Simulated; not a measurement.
# O6HfNa2H6, PBE: a self-consistent calculation at fixed positions

Program: an electronic-structure code (development build), plane waves with its own PAW datasets. The cell is strained, with displaced atoms. It was generated, and needn't be a real material.

## Input

Lengths are in Å, energies in eV and positions fractional. Keys for the starting density, mixing and convergence are left out.

```yaml
crystal:
  lattice:
    - [3.05051, 1.730857, 4.75765]
    - [-2.989088, 1.639463, 4.752165]
    - [-0.048439, -3.482999, 4.796132]
  atoms:
    - { symbol: O, position: [0.582469, 0.865677, 0.296753] }
    - { symbol: O, position: [0.293891, 0.601127, 0.854173] }
    - { symbol: O, position: [0.874763, 0.292586, 0.589907] }
    - { symbol: O, position: [0.41104, 0.137615, 0.717039] }
    - { symbol: O, position: [0.72266, 0.421292, 0.121255] }
    - { symbol: O, position: [0.128154, 0.717995, 0.418282] }
    - { symbol: Hf, position: [0.501284, 0.503607, 0.497078] }
    - { symbol: Na, position: [0.844946, 0.835096, 0.829174] }
    - { symbol: Na, position: [0.158294, 0.180776, 0.144884] }
    - { symbol: H, position: [0.6226, 0.946958, 0.375364] }
    - { symbol: H, position: [0.390725, 0.605853, 0.941148] }
    - { symbol: H, position: [0.947763, 0.367596, 0.644258] }
    - { symbol: H, position: [0.353881, 0.073238, 0.635516] }
    - { symbol: H, position: [0.623203, 0.36702, 0.042808] }
    - { symbol: H, position: [0.046871, 0.635528, 0.361684] }
kpoints:
  mp_grid: { grid: [4, 4, 4], shift: [0.5, 0.5, 0.0] }
magnetization:
  spin_polarized: false
scf:
  occupations: { method: cold, width: 0.108 }
  lower_state_search: "off"
hamiltonian:
  pseudopotentials: { kind: paw }
  xc: pbe
basis:
  ecutwfc: 420
```

## Result

- Free energy: -22202.9826 eV per cell, -1480.1988 eV per atom (its zero depends on the PAW datasets)
- Energy extrapolated to zero smearing: -22202.9826 eV per cell
- Valence electrons: 86
- k-points at the start of the run: 32
- Spin: not polarised

Electrons near each atom are the smooth valence density's integral over a sphere (radii in Å: O 0.95, Hf 1.40, Na 1.40, H 0.66). The spheres may overlap, only waves up to 11 Å⁻¹ are summed, and the values aren't ionic charges.

| Atom | Electrons |
|---|---|
| O 1 | 5.90 |
| O 2 | 5.89 |
| O 3 | 5.86 |
| O 4 | 5.89 |
| O 5 | 5.74 |
| O 6 | 5.80 |
| Hf 7 | 24.34 |
| Na 8 | 8.37 |
| Na 9 | 8.38 |
| H 10 | 1.06 |
| H 11 | 1.11 |
| H 12 | 1.06 |
| H 13 | 1.04 |
| H 14 | 0.76 |
| H 15 | 0.86 |

Long-wave Fourier components of the smooth valence density, as its integral over the cell times exp(-iG·r), in electrons:

| h k l | d, Å | Re | Im |
|---|---|---|---|
| 1 0 0 | 4.946 | -17.9 | -0.06 |
| 0 0 1 | 4.884 | -18.5 | 1.38 |
| 0 1 0 | 4.826 | -19.5 | 0.65 |
| 1 1 1 | 4.768 | -34.3 | 0.08 |
| 0 1 1 | 4.262 | 16.3 | -1.32 |
| 1 0 1 | 4.196 | 17.6 | 0.15 |
| 1 1 0 | 4.157 | 15.9 | -1.44 |
| 1 0 -1 | 3.031 | 16.8 | -0.83 |
| 1 -1 0 | 3.019 | 17.1 | 0.47 |
| 1 1 2 | 2.962 | 6.09 | -1.07 |
| 0 1 -1 | 2.953 | 16.5 | -2.38 |
| 2 1 1 | 2.953 | 6.50 | -0.79 |
| 1 2 1 | 2.923 | 6.50 | -0.67 |
| 1 -1 -1 | 2.601 | -4.59 | -0.61 |

This state isn't known to be the ground state.
